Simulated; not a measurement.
# Ca2Mg4Bi4, r2SCAN: a self-consistent calculation at fixed positions

Program: an electronic-structure code (development build), plane waves with its own PAW datasets. The cell is a known structure type with other elements put in, at an estimated volume, with no exact symmetry. It was generated, and needn't be a real material.

## Input

Lengths are in Å, energies in eV and positions fractional. Keys for the starting density, mixing and convergence are left out.

```yaml
crystal:
  lattice:
    - [7.43864934, 4.21567709, 0.04022258]
    - [-2.48962948, 4.23313452, -0.0115674]
    - [5.00608312, -0.00614727, 7.98307653]
  atoms:
    - { symbol: Ca, position: [0.992766, 0.994412, 0.003155] }
    - { symbol: Ca, position: [0.493664, 0.498888, 0.008071] }
    - { symbol: Mg, position: [0.349357, 0.323028, 0.637313] }
    - { symbol: Mg, position: [0.849037, 0.809077, 0.638574] }
    - { symbol: Mg, position: [0.159269, 0.177225, 0.36493] }
    - { symbol: Mg, position: [0.639253, 0.693678, 0.383669] }
    - { symbol: Bi, position: [0.041635, 0.605833, 0.247491] }
    - { symbol: Bi, position: [0.54705, 0.116917, 0.243549] }
    - { symbol: Bi, position: [0.4469, 0.833819, 0.763682] }
    - { symbol: Bi, position: [0.949711, 0.368413, 0.76325] }
kpoints:
  mp_grid: { grid: [3, 4, 3], shift: [0.5, 0.0, 0.0] }
magnetization:
  spin_polarized: false
scf:
  occupations: { method: fermi_dirac }
  lower_state_search: "off"
hamiltonian:
  pseudopotentials: { kind: paw }
  xc: r2scan
basis:
  ecutwfc: 500
```

## Result

- Free energy: -60999.6481 eV per cell, -6099.9648 eV per atom (its zero depends on the PAW datasets)
- Energy extrapolated to zero smearing: -60999.6477 eV per cell
- Valence electrons: 120
- k-points at the start of the run: 19
- Spin: not polarised

Electrons near each atom are the smooth valence density's integral over a sphere (radii in Å: Ca 1.40, Mg 1.40, Bi 1.40). The spheres may overlap, only waves up to 11 Å⁻¹ are summed, and the values aren't ionic charges.

| Atom | Electrons |
|---|---|
| Ca 1 | 8.27 |
| Ca 2 | 8.27 |
| Mg 3 | 8.76 |
| Mg 4 | 8.72 |
| Mg 5 | 8.73 |
| Mg 6 | 8.73 |
| Bi 7 | 12.99 |
| Bi 8 | 13.01 |
| Bi 9 | 13.02 |
| Bi 10 | 13.00 |

Long-wave Fourier components of the smooth valence density, as the integral over the cell of the density times exp(-iG·r), in electrons:

| h k l | d, Å | Re | Im |
|---|---|---|---|
| 0 0 1 | 7.957 | -4.30 | 0.28 |
| 1 0 1 | 7.561 | 0.32 | 0.46 |
| 1 0 0 | 7.502 | -0.72 | -0.41 |
| 0 1 -1 | 4.698 | 2.95 | 1.71 |
| 0 1 0 | 4.686 | -2.41 | 1.71 |
| 1 0 2 | 4.526 | -0.58 | 1.45 |
| 1 0 -1 | 4.489 | 1.24 | -0.36 |
| 1 -1 1 | 4.288 | -25.3 | 3.26 |
| 2 0 1 | 4.274 | -24.2 | 0.72 |
| 1 1 0 | 4.229 | -20.8 | -1.68 |
| 0 0 2 | 3.978 | -30.0 | 1.45 |
| 1 -1 2 | 3.788 | 35.4 | -4.77 |
| 2 0 2 | 3.780 | 8.11 | -1.46 |
| 1 -1 0 | 3.761 | 8.91 | 3.75 |

This state isn't known to be the ground state.
